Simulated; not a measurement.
# V4O10, r2SCAN: a self-consistent calculation at fixed positions

Program: an electronic-structure code (development build), plane waves with its own PAW datasets. The cell is strained, with displaced atoms. It was generated, and needn't be a real material.

## Input

Lengths are in Å, energies in eV and positions fractional. Keys for the starting density, mixing and convergence are left out.

```yaml
crystal:
  lattice:
    - [11.7214779, -0.1067581, 0.02579728]
    - [-0.03302436, 3.69699564, 0.01599577]
    - [0.00979465, 0.01963301, 4.45965721]
  atoms:
    - { symbol: V, position: [0.59788505, 0.23197421, 0.09771253] }
    - { symbol: V, position: [0.89254651, 0.24407022, 0.07264478] }
    - { symbol: V, position: [0.09637521, 0.76198586, 0.89535759] }
    - { symbol: V, position: [0.40287009, 0.72331784, 0.88052778] }
    - { symbol: O, position: [0.44469724, 0.24350345, 0.98836982] }
    - { symbol: O, position: [0.08276172, 0.28617054, 0.98230836] }
    - { symbol: O, position: [0.92473271, 0.7739737, 0.99932021] }
    - { symbol: O, position: [0.57249669, 0.74592128, 0.99882596] }
    - { symbol: O, position: [0.61157541, 0.30862082, 0.45455351] }
    - { symbol: O, position: [0.89007004, 0.23853357, 0.44463622] }
    - { symbol: O, position: [0.1023462, 0.79545866, 0.52271419] }
    - { symbol: O, position: [0.40278764, 0.76131754, 0.55237576] }
    - { symbol: O, position: [0.74536087, 0.27020338, 0.00145351] }
    - { symbol: O, position: [0.25339155, 0.74288898, 0.00568211] }
kpoints:
  mp_grid: { grid: [2, 5, 4], shift: [0.0, 0.5, 0.5] }
magnetization:
  spin_polarized: false
scf:
  occupations: { method: fermi_dirac }
  lower_state_search: "off"
hamiltonian:
  pseudopotentials: { kind: paw }
  xc: r2scan
basis:
  ecutwfc: 500
```

## Result

- Free energy: -17360.6422 eV per cell, -1240.0459 eV per atom (its zero depends on the PAW datasets)
- Energy extrapolated to zero smearing: -17360.6422 eV per cell
- Valence electrons: 112
- k-points at the start of the run: 20
- Spin: not polarised

Electrons near each atom are the smooth valence density's integral over a sphere (radii in Å: V 1.40, O 0.95). The spheres may overlap, only waves up to 11 Å⁻¹ are summed, and the values aren't ionic charges.

| Atom | Electrons |
|---|---|
| V 1 | 14.19 |
| V 2 | 13.79 |
| V 3 | 13.60 |
| V 4 | 14.46 |
| O 5 | 5.79 |
| O 6 | 5.72 |
| O 7 | 5.75 |
| O 8 | 5.75 |
| O 9 | 5.65 |
| O 10 | 5.61 |
| O 11 | 5.59 |
| O 12 | 5.92 |
| O 13 | 5.76 |
| O 14 | 5.66 |

Long-wave Fourier components of the smooth valence density, as its integral over the cell times exp(-iG·r), in electrons:

| h k l | d, Å | Re | Im |
|---|---|---|---|
| 1 0 0 | 11.720 | -1.26 | 1.73 |
| 2 0 0 | 5.860 | 21.8 | -1.03 |
| 0 0 1 | 4.460 | 43.8 | 2.70 |
| 1 0 1 | 4.174 | 16.8 | 1.20 |
| 1 0 -1 | 4.162 | -16.9 | 1.66 |
| 3 0 0 | 3.907 | -3.83 | -0.94 |
| 0 1 0 | 3.696 | -0.31 | 0.15 |
| 2 0 1 | 3.557 | 4.85 | 2.36 |
| 1 -1 0 | 3.544 | -30.5 | -0.56 |
| 2 0 -1 | 3.541 | 8.56 | -2.54 |
| 1 1 0 | 3.507 | 36.8 | 0.02 |
| 2 -1 0 | 3.152 | 2.04 | -1.73 |
| 2 1 0 | 3.101 | 0.20 | 2.27 |
| 3 0 1 | 2.945 | 20.2 | 2.82 |

This state isn't known to be the ground state.
